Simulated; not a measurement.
# Hf2C2O8, r2SCAN: a self-consistent calculation at fixed positions

Program: an electronic-structure code (development build), plane waves with its own PAW datasets. The cell is a known structure type with other elements put in, at an estimated volume, with no exact symmetry. It was generated, and needn't be a real material.

## Input

Lengths are in Å, energies in eV and positions fractional. Keys for the starting density, mixing and convergence are left out.

```yaml
crystal:
  lattice:
    - [-3.23124169, 3.14865425, 2.77494537]
    - [3.34148923, -3.2074434, 2.96125262]
    - [3.25479227, 3.23099398, -2.83974043]
  atoms:
    - { symbol: Hf, position: [0.856362, 0.112199, 0.745355] }
    - { symbol: Hf, position: [0.11695, 0.869412, 0.248059] }
    - { symbol: C, position: [0.371387, 0.628392, 0.749103] }
    - { symbol: C, position: [0.621325, 0.372279, 0.249125] }
    - { symbol: O, position: [0.262235, 0.209469, 0.068606] }
    - { symbol: O, position: [0.178753, 0.623782, 0.930409] }
    - { symbol: O, position: [0.631046, 0.206602, 0.430376] }
    - { symbol: O, position: [0.185418, 0.249189, 0.564744] }
    - { symbol: O, position: [0.736543, 0.813239, 0.939701] }
    - { symbol: O, position: [0.787588, 0.734172, 0.432166] }
    - { symbol: O, position: [0.374881, 0.803054, 0.561663] }
    - { symbol: O, position: [0.799095, 0.348419, 0.056084] }
kpoints:
  mp_grid: { grid: [4, 4, 4], shift: [0.5, 0.0, 0.5] }
magnetization:
  spin_polarized: false
scf:
  occupations: { method: gaussian, width: 0.0585 }
  lower_state_search: "off"
hamiltonian:
  pseudopotentials: { kind: paw }
  xc: r2scan
basis:
  ecutwfc: 500
```

## Result

- Free energy: -36521.6689 eV per cell, -3043.4724 eV per atom (its zero depends on the PAW datasets)
- Energy extrapolated to zero smearing: -36521.6689 eV per cell
- Valence electrons: 108
- k-points at the start of the run: 32
- Spin: not polarised

Electrons near each atom are the smooth valence density's integral over a sphere (radii in Å: Hf 1.40, C 1.06, O 0.95). The spheres may overlap, only waves up to 11 Å⁻¹ are summed, and the values aren't ionic charges.

| Atom | Electrons |
|---|---|
| Hf 1 | 24.45 |
| Hf 2 | 24.24 |
| C 3 | 3.83 |
| C 4 | 4.02 |
| O 5 | 5.82 |
| O 6 | 5.75 |
| O 7 | 5.84 |
| O 8 | 5.71 |
| O 9 | 5.83 |
| O 10 | 5.76 |
| O 11 | 5.84 |
| O 12 | 5.77 |

Long-wave Fourier components of the smooth valence density, as its integral over the cell times exp(-iG·r), in electrons:

| h k l | d, Å | Re | Im |
|---|---|---|---|
| 0 0 1 | 4.602 | -0.23 | -0.18 |
| 1 -1 0 | 4.566 | -0.45 | 1.13 |
| 0 1 0 | 4.409 | 25.5 | 0.72 |
| 0 1 -1 | 4.308 | -23.8 | -1.79 |
| 1 0 -1 | 4.247 | 25.7 | 1.19 |
| 1 0 0 | 4.221 | 23.3 | 2.94 |
| 1 -1 -1 | 3.296 | 45.6 | 1.38 |
| 1 -1 1 | 3.189 | -45.9 | -1.89 |
| 1 1 -1 | 2.866 | 1.05 | 2.60 |
| 1 -2 0 | 2.647 | -9.50 | 0.94 |
| 0 1 1 | 2.640 | 9.83 | 1.07 |
| 1 -2 1 | 2.597 | -12.5 | 0.59 |
| 1 0 -2 | 2.589 | -9.64 | -0.11 |
| 0 1 -2 | 2.575 | -10.4 | -0.02 |

This state isn't known to be the ground state.
